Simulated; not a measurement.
# ReO6LaSr2, r2SCAN +U: a self-consistent calculation at fixed positions

Program: an electronic-structure code (development build), plane waves with its own PAW datasets. The cell is a known structure type with other elements put in, at an estimated volume. It was generated, and needn't be a real material.

## Input

Lengths are in Å, energies in eV and positions fractional. Keys for the starting density, mixing and convergence are left out.

```yaml
crystal:
  lattice:
    - [0.0, 4.210374, 4.210374]
    - [4.210374, 0.0, 4.210374]
    - [4.210374, 4.210374, 0.0]
  atoms:
    - { symbol: Re, position: [0.0, 0.0, 0.0] }
    - { symbol: O, position: [0.75, 0.25, 0.25] }
    - { symbol: O, position: [0.25, 0.75, 0.25] }
    - { symbol: O, position: [0.25, 0.75, 0.75] }
    - { symbol: O, position: [0.75, 0.25, 0.75] }
    - { symbol: O, position: [0.25, 0.25, 0.75] }
    - { symbol: O, position: [0.75, 0.75, 0.25] }
    - { symbol: La, position: [0.5, 0.5, 0.5] }
    - { symbol: Sr, position: [0.25, 0.25, 0.25] }
    - { symbol: Sr, position: [0.75, 0.75, 0.75] }
kpoints:
  mp_grid: { grid: [4, 4, 4], shift: [0.0, 0.0, 0.0] }
magnetization:
  spin_polarized: true
scf:
  occupations: { method: fermi_dirac }
hamiltonian:
  pseudopotentials: { kind: paw }
  xc: r2scan
  hubbard:
    projectors: all-electron-ortho-atomic
    sites: [{ species: Re, l: d, u_eff: 1.92 }]
    double_counting: amf
basis:
  ecutwfc: 500
```

## Result

- Free energy: -27675.0420 eV per cell, -2767.5042 eV per atom (its zero depends on the PAW datasets)
- Energy extrapolated to zero smearing: -27675.0341 eV per cell
- Valence electrons: 82
- k-points at the start of the run: 36 (the crystal's symmetry wasn't imposed)
- Spin: collinear
- Total spin moment of the cell: about 2.0 μB

Electrons near each atom are the smooth valence density's integral over a sphere (radii in Å: Re 1.40, O 0.95, La 1.40, Sr 1.40). The spheres may overlap, only waves up to 11 Å⁻¹ are summed, and the values aren't ionic charges. The spin moments are the program's own, from other spheres that don't overlap.

| Atom | Electrons | Spin moment, μB |
|---|---|---|
| Re 1 | 13.47 | 1.03 |
| O 2 | 5.73 | 0.06 |
| O 3 | 5.73 | 0.06 |
| O 4 | 5.73 | 0.06 |
| O 5 | 5.73 | 0.06 |
| O 6 | 5.73 | 0.06 |
| O 7 | 5.73 | 0.06 |
| La 8 | 9.16 | 0.01 |
| Sr 9 | 7.91 | 0.00 |
| Sr 10 | 7.91 | 0.00 |

Eigenvalues of the Hubbard occupation matrices (spin up; spin down):

- Re 1 5d: 0.35 0.43 0.43 0.98 0.98; 0.23 0.23 0.30 0.44 0.44

Long-wave Fourier components of the smooth valence density, as its integral over the cell times exp(-iG·r), in electrons:

| h k l | d, Å | Re | Im |
|---|---|---|---|
| 0 0 1 | 4.862 | 4.08 | 0.00 |
| 0 1 0 | 4.862 | 4.08 | 0.00 |
| 1 0 0 | 4.862 | 4.08 | 0.00 |
| 1 1 1 | 4.862 | 4.10 | 0.00 |
| 0 1 1 | 4.210 | 15.0 | 0.00 |
| 1 0 1 | 4.210 | 15.0 | 0.00 |
| 1 1 0 | 4.210 | 15.0 | 0.00 |
| 0 1 -1 | 2.977 | 12.0 | 0.00 |
| 1 0 -1 | 2.977 | 12.0 | 0.00 |
| 1 1 2 | 2.977 | 12.2 | 0.00 |
| 1 2 1 | 2.977 | 12.2 | 0.00 |
| 1 -1 0 | 2.977 | 12.0 | 0.00 |
| 2 1 1 | 2.977 | 12.2 | 0.00 |
| 0 1 2 | 2.539 | 3.60 | 0.00 |

This state isn't known to be the ground state.
